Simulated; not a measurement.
# Cr2PNSi4, r2SCAN: a self-consistent calculation at fixed positions

Program: an electronic-structure code (development build), plane waves with its own PAW datasets. The cell is a crystal's, with a point defect. It was generated, and needn't be a real material.

## Input

Lengths are in Å, energies in eV and positions fractional. Keys for the starting density, mixing and convergence are left out.

```yaml
crystal:
  lattice:
    - [3.382889, 0.072466, -0.104059]
    - [0.07301, 3.437389, -0.093699]
    - [-0.283556, -0.253423, 9.540412]
  atoms:
    - { symbol: Cr, position: [0.490176, 0.020502, 0.999289] }
    - { symbol: P, position: [0.999524, 0.013119, 0.299682] }
    - { symbol: Cr, position: [0.019092, 0.997631, 0.68755] }
    - { symbol: "N", position: [0.506291, 0.485482, 0.502614] }
    - { symbol: Si, position: [0.978364, 0.499658, 0.10361] }
    - { symbol: Si, position: [0.997383, 0.476413, 0.901234] }
    - { symbol: Si, position: [0.479396, 0.53808, 0.228106] }
    - { symbol: Si, position: [0.498727, 0.503571, 0.784777] }
kpoints:
  mp_grid: { grid: [5, 5, 2], shift: [0.0, 0.0, 0.5] }
magnetization:
  spin_polarized: false
scf:
  occupations: { method: fermi_dirac, width: 0.014 }
  lower_state_search: "off"
hamiltonian:
  pseudopotentials: { kind: paw }
  xc: r2scan
basis:
  ecutwfc: 500
```

## Result

- Free energy: -10451.2334 eV per cell, -1306.4042 eV per atom (its zero depends on the PAW datasets)
- Energy extrapolated to zero smearing: -10451.2306 eV per cell
- Valence electrons: 54
- k-points at the start of the run: 25
- Spin: not polarised

Electrons near each atom are the smooth valence density's integral over a sphere (radii in Å: Cr 1.40, P 1.39, N 1.02, Si 1.40). The spheres may overlap, only waves up to 11 Å⁻¹ are summed, and the values aren't ionic charges.

| Atom | Electrons |
|---|---|
| Cr 1 | 13.65 |
| P 2 | 4.50 |
| Cr 3 | 13.09 |
| N 4 | 4.23 |
| Si 5 | 4.76 |
| Si 6 | 4.80 |
| Si 7 | 4.13 |
| Si 8 | 4.21 |

Long-wave Fourier components of the smooth valence density, as its integral over the cell times exp(-iG·r), in electrons:

| h k l | d, Å | Re | Im |
|---|---|---|---|
| 0 0 1 | 9.517 | 8.95 | 8.06 |
| 0 0 2 | 4.759 | 2.11 | -5.99 |
| 0 1 0 | 3.432 | 12.7 | -1.55 |
| 1 0 0 | 3.376 | -1.53 | -1.69 |
| 0 1 -1 | 3.283 | 6.06 | -8.31 |
| 1 0 -1 | 3.243 | -9.97 | -7.08 |
| 0 1 1 | 3.176 | 6.40 | 6.04 |
| 0 0 3 | 3.172 | 14.4 | -2.22 |
| 1 0 1 | 3.125 | -7.80 | 6.69 |
| 0 1 -2 | 2.854 | -1.06 | 3.60 |
| 1 0 -2 | 2.833 | -16.8 | 6.02 |
| 0 1 2 | 2.717 | -0.42 | -6.87 |
| 1 0 2 | 2.680 | -17.7 | -4.85 |
| 1 1 0 | 2.457 | 3.29 | -0.47 |

This state isn't known to be the ground state.
